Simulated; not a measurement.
# AlTiCu2, HSE06: a self-consistent calculation at fixed positions

Program: an electronic-structure code (development build), plane waves with its own PAW datasets. The cell matches entry 1541231 of the Crystallography Open Database, at 1.025 times its volume per atom.

## Input

Lengths are in Å, energies in eV and positions fractional. Keys for the starting density, mixing and convergence are left out.

```yaml
crystal:
  lattice:
    - [0.0, 3.037006, 3.037006]
    - [3.037006, 0.0, 3.037006]
    - [3.037006, 3.037006, 0.0]
  atoms:
    - { symbol: Al, position: [0.0, 0.0, 0.0] }
    - { symbol: Ti, position: [0.5, 0.5, 0.5], spin: 1.0 }
    - { symbol: Cu, position: [0.25, 0.25, 0.25], spin: -1.0 }
    - { symbol: Cu, position: [0.75, 0.75, 0.75], spin: 1.0 }
kpoints:
  mp_grid: { grid: [3, 3, 3], shift: [0, 0, 0] }
magnetization:
  spin_polarized: true
scf:
  occupations: { method: fermi_dirac }
hamiltonian:
  pseudopotentials: { kind: paw }
  xc: hse06
basis:
  ecutwfc: 420
```

## Result

The hybrid ran on the mesh above. Its free energy and density were then corrected to a 5×5×5 mesh, by adding the change that a PBE run showed between the two meshes.

- Free energy: -16286.3842 eV per cell, -4071.5961 eV per atom (its zero depends on the PAW datasets)
- Valence electrons: 53
- k-points at the start of the run: 4
- Spin: collinear
- Total spin moment of the cell: about 0.3 μB

Electrons near each atom are the smooth valence density's integral over a sphere (radii in Å: Al 1.40, Ti 1.40, Cu 1.40). The spheres may overlap, only waves up to 11 Å⁻¹ are summed, and the values aren't ionic charges. The spin moments are the program's own, from other spheres that don't overlap.

| Atom | Electrons | Spin moment, μB |
|---|---|---|
| Al 1 | 2.33 | -0.01 |
| Ti 2 | 10.92 | 0.18 |
| Cu 3 | 18.79 | 0.02 |
| Cu 4 | 18.79 | 0.02 |

Long-wave Fourier components of the smooth valence density, as its integral over the cell times exp(-iG·r), in electrons:

| h k l | d, Å | Re | Im |
|---|---|---|---|
| 1 1 1 | 3.507 | -7.19 | 0.00 |
| 0 0 1 | 3.507 | -7.19 | 0.00 |
| 0 1 0 | 3.507 | -7.19 | 0.00 |
| 1 0 0 | 3.507 | -7.19 | 0.00 |
| 0 1 1 | 3.037 | -21.6 | 0.00 |
| 1 0 1 | 3.037 | -21.6 | 0.00 |
| 1 1 0 | 3.037 | -21.6 | 0.00 |
| 1 2 1 | 2.147 | 29.1 | 0.00 |
| 2 1 1 | 2.147 | 29.1 | 0.00 |
| 0 1 -1 | 2.147 | 29.1 | 0.00 |
| 1 0 -1 | 2.147 | 29.1 | 0.00 |
| 1 1 2 | 2.147 | 29.1 | 0.00 |
| 1 -1 0 | 2.147 | 29.1 | 0.00 |
| 0 1 2 | 1.831 | -4.42 | 0.00 |

This state isn't known to be the ground state.
